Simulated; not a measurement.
# Mg2Na2O6C2, a composed functional: a self-consistent calculation at fixed positions

Program: an electronic-structure code (development build), plane waves with its own PAW datasets. The cell is a known structure type with other elements put in, at an estimated volume, with no exact symmetry. It was generated, and needn't be a real material.

## Input

Lengths are in Å, energies in eV and positions fractional. Keys for the starting density, mixing and convergence are left out.

```yaml
crystal:
  lattice:
    - [5.10513189, -0.08663428, -0.11168594]
    - [2.62860941, -4.48394367, -0.08890758]
    - [1.06959014, -0.05703701, -5.57083327]
  atoms:
    - { symbol: Mg, position: [0.985932, 0.004513, 0.002059] }
    - { symbol: Mg, position: [0.986622, 0.011774, 0.501556] }
    - { symbol: Na, position: [0.304794, 0.353356, 0.770292] }
    - { symbol: Na, position: [0.703678, 0.678627, 0.231774] }
    - { symbol: O, position: [0.840491, 0.800666, 0.780333] }
    - { symbol: O, position: [0.364489, 0.794857, 0.711349] }
    - { symbol: O, position: [0.178586, 0.174072, 0.215716] }
    - { symbol: O, position: [0.617654, 0.159299, 0.295836] }
    - { symbol: O, position: [0.852048, 0.322058, 0.751902] }
    - { symbol: O, position: [0.197954, 0.616222, 0.260399] }
    - { symbol: C, position: [0.673849, 0.652399, 0.731552] }
    - { symbol: C, position: [0.346823, 0.355067, 0.239003] }
kpoints:
  mp_grid: { grid: [4, 4, 3], shift: [0.5, 0.5, 0.5] }
magnetization:
  spin_polarized: false
scf:
  occupations: { method: fermi_dirac }
  lower_state_search: "off"
hamiltonian:
  pseudopotentials: { kind: paw }
  xc:
    exchange: { pbe: { weight: 1.0, kappa: 0.92, mu: 0.1174 } }
    correlation: { pbe: { weight: 1.0, beta: 0.0386 } }
basis:
  ecutwfc: 420
```

## Result

- Free energy: -10637.4878 eV per cell, -886.4573 eV per atom (its zero depends on the PAW datasets)
- Energy extrapolated to zero smearing: -10637.4001 eV per cell
- Valence electrons: 82
- k-points at the start of the run: 24
- Spin: not polarised

Electrons near each atom are the smooth valence density's integral over a sphere (radii in Å: Mg 1.40, Na 1.40, O 0.95, C 1.06). The spheres may overlap, only waves up to 11 Å⁻¹ are summed, and the values aren't ionic charges.

| Atom | Electrons |
|---|---|
| Mg 1 | 9.51 |
| Mg 2 | 9.58 |
| Na 3 | 8.41 |
| Na 4 | 8.39 |
| O 5 | 5.76 |
| O 6 | 5.85 |
| O 7 | 5.70 |
| O 8 | 5.97 |
| O 9 | 5.81 |
| O 10 | 6.15 |
| C 11 | 4.62 |
| C 12 | 5.76 |

Long-wave Fourier components of the smooth valence density, as its integral over the cell times exp(-iG·r), in electrons:

| h k l | d, Å | Re | Im |
|---|---|---|---|
| 0 0 1 | 5.546 | 0.81 | 0.19 |
| 0 1 0 | 4.438 | 7.26 | -0.29 |
| 1 1 0 | 4.408 | 6.02 | 2.66 |
| 1 0 0 | 4.295 | 11.2 | 0.32 |
| 1 1 1 | 3.827 | 0.70 | 3.32 |
| 1 0 1 | 3.723 | 1.06 | 1.76 |
| 0 1 1 | 3.489 | -2.50 | -2.03 |
| 0 1 -1 | 3.442 | 0.63 | 1.13 |
| 1 1 -1 | 3.167 | -6.05 | -2.54 |
| 1 0 -1 | 3.142 | 2.38 | -2.40 |
| 0 0 2 | 2.773 | -25.9 | -0.13 |
| 1 1 2 | 2.581 | 11.9 | -1.18 |
| 1 2 0 | 2.580 | 20.5 | -3.40 |
| 1 0 2 | 2.539 | 13.9 | 1.93 |

This state isn't known to be the ground state.
